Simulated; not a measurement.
# Ba2FeMoO6, a composed functional +U: a self-consistent calculation at fixed positions

Program: an electronic-structure code (development build), plane waves with its own PAW datasets. The cell is strained, with displaced atoms. It was generated, and needn't be a real material.

## Input

Lengths are in Å, energies in eV and positions fractional. Keys for the starting density, mixing and convergence are left out.

```yaml
crystal:
  lattice:
    - [-0.035021, 4.049722, 4.21093]
    - [4.054116, -0.120752, 4.296661]
    - [3.888893, 3.97023, 0.044471]
  atoms:
    - { symbol: Ba, position: [0.249795, 0.233034, 0.245146] }
    - { symbol: Ba, position: [0.751638, 0.732709, 0.758134] }
    - { symbol: Fe, position: [0.508739, 0.506801, 0.477574] }
    - { symbol: Mo, position: [0.996642, 0.983755, 0.021484] }
    - { symbol: O, position: [0.758997, 0.249728, 0.257208] }
    - { symbol: O, position: [0.246228, 0.736377, 0.275122] }
    - { symbol: O, position: [0.246407, 0.74105, 0.779294] }
    - { symbol: O, position: [0.773121, 0.248177, 0.753966] }
    - { symbol: O, position: [0.261656, 0.240348, 0.754668] }
    - { symbol: O, position: [0.773258, 0.768625, 0.233711] }
kpoints:
  mp_grid: { grid: [4, 4, 4], shift: [0.5, 0.5, 0.0] }
magnetization:
  spin_polarized: false
scf:
  occupations: { method: fermi_dirac }
  lower_state_search: "off"
hamiltonian:
  pseudopotentials: { kind: paw }
  xc: { exchange: slater, correlation: lyp }
  hubbard:
    projectors: all-electron-ortho-atomic
    sites:
      - { species: Fe, l: d, u_eff: 3.95 }
      - { species: Mo, l: d, u_eff: 3.76 }
basis:
  ecutwfc: 420
```

## Result

- Free energy: -23897.0862 eV per cell, -2389.7086 eV per atom (its zero depends on the PAW datasets)
- Energy extrapolated to zero smearing: -23897.0850 eV per cell
- Valence electrons: 86
- k-points at the start of the run: 32
- Spin: not polarised

Electrons near each atom are the smooth valence density's integral over a sphere (radii in Å: Ba 1.40, Fe 1.40, Mo 1.40, O 0.95). The spheres may overlap, only waves up to 11 Å⁻¹ are summed, and the values aren't ionic charges.

| Atom | Electrons |
|---|---|
| Ba 1 | 7.37 |
| Ba 2 | 7.37 |
| Fe 3 | 15.92 |
| Mo 4 | 13.21 |
| O 5 | 5.63 |
| O 6 | 5.63 |
| O 7 | 5.61 |
| O 8 | 5.58 |
| O 9 | 5.54 |
| O 10 | 5.67 |

Eigenvalues of the Hubbard occupation matrices (for one spin):

- Fe 3 3d: 0.18 0.21 0.95 0.96 0.96
- Mo 4 4d: 0.39 0.40 0.42 0.44 0.45

Long-wave Fourier components of the smooth valence density, as its integral over the cell times exp(-iG·r), in electrons:

| h k l | d, Å | Re | Im |
|---|---|---|---|
| 0 1 0 | 4.872 | -2.94 | 1.49 |
| 1 0 0 | 4.740 | -1.39 | 0.77 |
| 1 1 1 | 4.678 | -2.51 | -0.97 |
| 0 0 1 | 4.611 | -1.98 | -3.18 |
| 1 1 0 | 4.230 | 22.3 | 0.20 |
| 1 0 1 | 4.066 | 22.1 | -0.34 |
| 0 1 1 | 3.984 | 22.1 | 0.47 |
| 1 2 1 | 2.946 | 16.3 | 3.31 |
| 0 1 -1 | 2.944 | 15.9 | 1.03 |
| 1 -1 0 | 2.919 | 16.1 | -0.80 |
| 2 1 1 | 2.919 | 16.4 | 2.75 |
| 1 0 -1 | 2.856 | 15.5 | -0.33 |
| 1 1 2 | 2.778 | 15.1 | 4.39 |
| 1 2 0 | 2.569 | -7.80 | 3.13 |

This state isn't known to be the ground state.
